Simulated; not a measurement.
# O8C4Pb4, PBE: a self-consistent calculation at fixed positions

Program: an electronic-structure code (development build), plane waves with its own PAW datasets. The cell is a known structure type with other elements put in, then strained and with its atoms displaced. It was generated, and needn't be a real material.

## Input

Lengths are in Å, energies in eV and positions fractional. Keys for the starting density, mixing and convergence are left out.

```yaml
crystal:
  lattice:
    - [5.565826, 0.002361, 0.064722]
    - [0.004988, 11.118099, -0.015384]
    - [0.045071, -0.005071, 3.876831]
  atoms:
    - { symbol: O, position: [0.429061, 0.146825, 0.470581] }
    - { symbol: O, position: [0.573026, 0.852395, 0.928226] }
    - { symbol: O, position: [0.062459, 0.643836, 0.961684] }
    - { symbol: O, position: [0.920693, 0.33136, 0.4853] }
    - { symbol: C, position: [0.609936, 0.097572, 0.461388] }
    - { symbol: C, position: [0.377429, 0.90185, 0.955714] }
    - { symbol: C, position: [0.881359, 0.610933, 0.934791] }
    - { symbol: C, position: [0.112792, 0.395926, 0.473673] }
    - { symbol: Pb, position: [0.128192, 0.11975, 0.004429] }
    - { symbol: Pb, position: [0.876907, 0.863513, 0.468853] }
    - { symbol: Pb, position: [0.409488, 0.634989, 0.519706] }
    - { symbol: Pb, position: [0.624098, 0.367508, 0.021454] }
    - { symbol: O, position: [0.820599, 0.053476, 0.476703] }
    - { symbol: O, position: [0.172038, 0.945032, 0.934783] }
    - { symbol: O, position: [0.680136, 0.558558, 0.987325] }
    - { symbol: O, position: [0.339637, 0.432978, 0.425903] }
kpoints:
  mp_grid: { grid: [3, 2, 5], shift: [0.5, 0.5, 0.0] }
magnetization:
  spin_polarized: false
scf:
  occupations: { method: fermi_dirac, width: 0.0815 }
  lower_state_search: "off"
hamiltonian:
  pseudopotentials: { kind: paw }
  xc: pbe
basis:
  ecutwfc: 420
```

## Result

- Free energy: -53146.1704 eV per cell, -3321.6357 eV per atom (its zero depends on the PAW datasets)
- Energy extrapolated to zero smearing: -53146.0888 eV per cell
- Valence electrons: 120
- k-points at the start of the run: 15
- Spin: not polarised

Electrons near each atom are the smooth valence density's integral over a sphere (radii in Å: O 0.95, C 1.06, Pb 1.40). The spheres may overlap, only waves up to 11 Å⁻¹ are summed, and the values aren't ionic charges.

| Atom | Electrons |
|---|---|
| O 1 | 6.07 |
| O 2 | 5.94 |
| O 3 | 6.20 |
| O 4 | 5.83 |
| C 5 | 5.67 |
| C 6 | 5.44 |
| C 7 | 6.02 |
| C 8 | 4.81 |
| Pb 9 | 12.17 |
| Pb 10 | 12.05 |
| Pb 11 | 11.95 |
| Pb 12 | 12.04 |
| O 13 | 5.94 |
| O 14 | 6.05 |
| O 15 | 5.96 |
| O 16 | 5.83 |

Long-wave Fourier components of the smooth valence density, as its integral over the cell times exp(-iG·r), in electrons:

| h k l | d, Å | Re | Im |
|---|---|---|---|
| 0 1 0 | 11.118 | 1.70 | 0.52 |
| 1 0 0 | 5.565 | -1.85 | 2.54 |
| 0 2 0 | 5.559 | 9.06 | -0.18 |
| 1 1 0 | 4.978 | 10.7 | -2.50 |
| 1 -1 0 | 4.974 | 13.8 | -2.24 |
| 1 2 0 | 3.935 | -14.3 | -1.41 |
| 1 -2 0 | 3.931 | 14.1 | -2.23 |
| 0 0 1 | 3.876 | -0.60 | -0.05 |
| 0 3 0 | 3.706 | 3.72 | -0.72 |
| 0 1 -1 | 3.663 | 7.07 | 0.34 |
| 0 1 1 | 3.657 | -8.39 | 2.80 |
| 1 0 1 | 3.216 | 3.07 | -1.52 |
| 0 2 -1 | 3.183 | 0.88 | -0.30 |
| 0 2 1 | 3.175 | 5.71 | -0.94 |

This state isn't known to be the ground state.
